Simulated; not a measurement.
# Tb2Cu2As4, r2SCAN: a self-consistent calculation at fixed positions

Program: an electronic-structure code (development build), plane waves with its own PAW datasets. The cell is a known structure type with other elements put in, then strained and with its atoms displaced. It was generated, and needn't be a real material.

## Input

Lengths are in Å, energies in eV and positions fractional. Keys for the starting density, mixing and convergence are left out.

```yaml
crystal:
  lattice:
    - [4.096898, 0.010125, 0.004541]
    - [0.010125, 4.099256, 0.002264]
    - [0.01055, 0.005259, 9.450289]
  atoms:
    - { symbol: Tb, position: [0.324874, 0.257297, 0.74549], spin: 6.0 }
    - { symbol: Tb, position: [0.737613, 0.798466, 0.285028], spin: 6.0 }
    - { symbol: Cu, position: [0.76951, 0.243272, 0.014023], spin: 1.0 }
    - { symbol: Cu, position: [0.273391, 0.764917, 0.019466], spin: 1.0 }
    - { symbol: As, position: [0.757043, 0.257358, 0.512499] }
    - { symbol: As, position: [0.286106, 0.713524, 0.497348] }
    - { symbol: As, position: [0.208582, 0.220987, 0.159533] }
    - { symbol: As, position: [0.750359, 0.731508, 0.835865] }
kpoints:
  mp_grid: { grid: [5, 5, 2], shift: [0.5, 0.0, 0.5] }
magnetization:
  spin_polarized: true
scf:
  occupations: { method: cold, width: 0.0491 }
hamiltonian:
  pseudopotentials: { kind: paw }
  xc: r2scan
basis:
  ecutwfc: 500
```

## Result

- Free energy: -52640.7732 eV per cell, -6580.0966 eV per atom (its zero depends on the PAW datasets)
- Energy extrapolated to zero smearing: -52640.7731 eV per cell
- Valence electrons: 136
- k-points at the start of the run: 25
- Spin: collinear
- Total spin moment of the cell: about 11.7 μB

Electrons near each atom are the smooth valence density's integral over a sphere (radii in Å: Tb 1.40, Cu 1.40, As 1.40). The spheres may overlap, only waves up to 11 Å⁻¹ are summed, and the values aren't ionic charges. The spin moments are the program's own, from other spheres that don't overlap.

| Atom | Electrons | Spin moment, μB |
|---|---|---|
| Tb 1 | 16.74 | 5.94 |
| Tb 2 | 16.75 | 5.94 |
| Cu 3 | 18.59 | -0.03 |
| Cu 4 | 18.56 | -0.04 |
| As 5 | 14.05 | -0.04 |
| As 6 | 14.05 | -0.04 |
| As 7 | 14.36 | -0.04 |
| As 8 | 14.21 | -0.06 |

Long-wave Fourier components of the smooth valence density, as the integral over the cell of the density times exp(-iG·r), in electrons:

| h k l | d, Å | Re | Im |
|---|---|---|---|
| 0 0 1 | 9.450 | 18.7 | -2.34 |
| 0 0 2 | 4.725 | 18.2 | -3.39 |
| 0 1 0 | 4.099 | 3.34 | -0.85 |
| 1 0 0 | 4.097 | -6.94 | 2.25 |
| 0 1 1 | 3.762 | 12.9 | -10.2 |
| 1 0 1 | 3.762 | 7.73 | -10.1 |
| 0 1 -1 | 3.759 | -3.17 | 5.24 |
| 1 0 -1 | 3.756 | -0.30 | 4.58 |
| 0 0 3 | 3.150 | -4.39 | -10.8 |
| 1 0 2 | 3.099 | -19.9 | -2.85 |
| 0 1 2 | 3.098 | -28.3 | -1.04 |
| 0 1 -2 | 3.095 | 20.9 | 2.28 |
| 1 0 -2 | 3.092 | 25.6 | 2.03 |
| 1 1 0 | 2.905 | 8.68 | -2.79 |

This state isn't known to be the ground state. An open f shell has many self-consistent states, and a run often ends in a higher one.
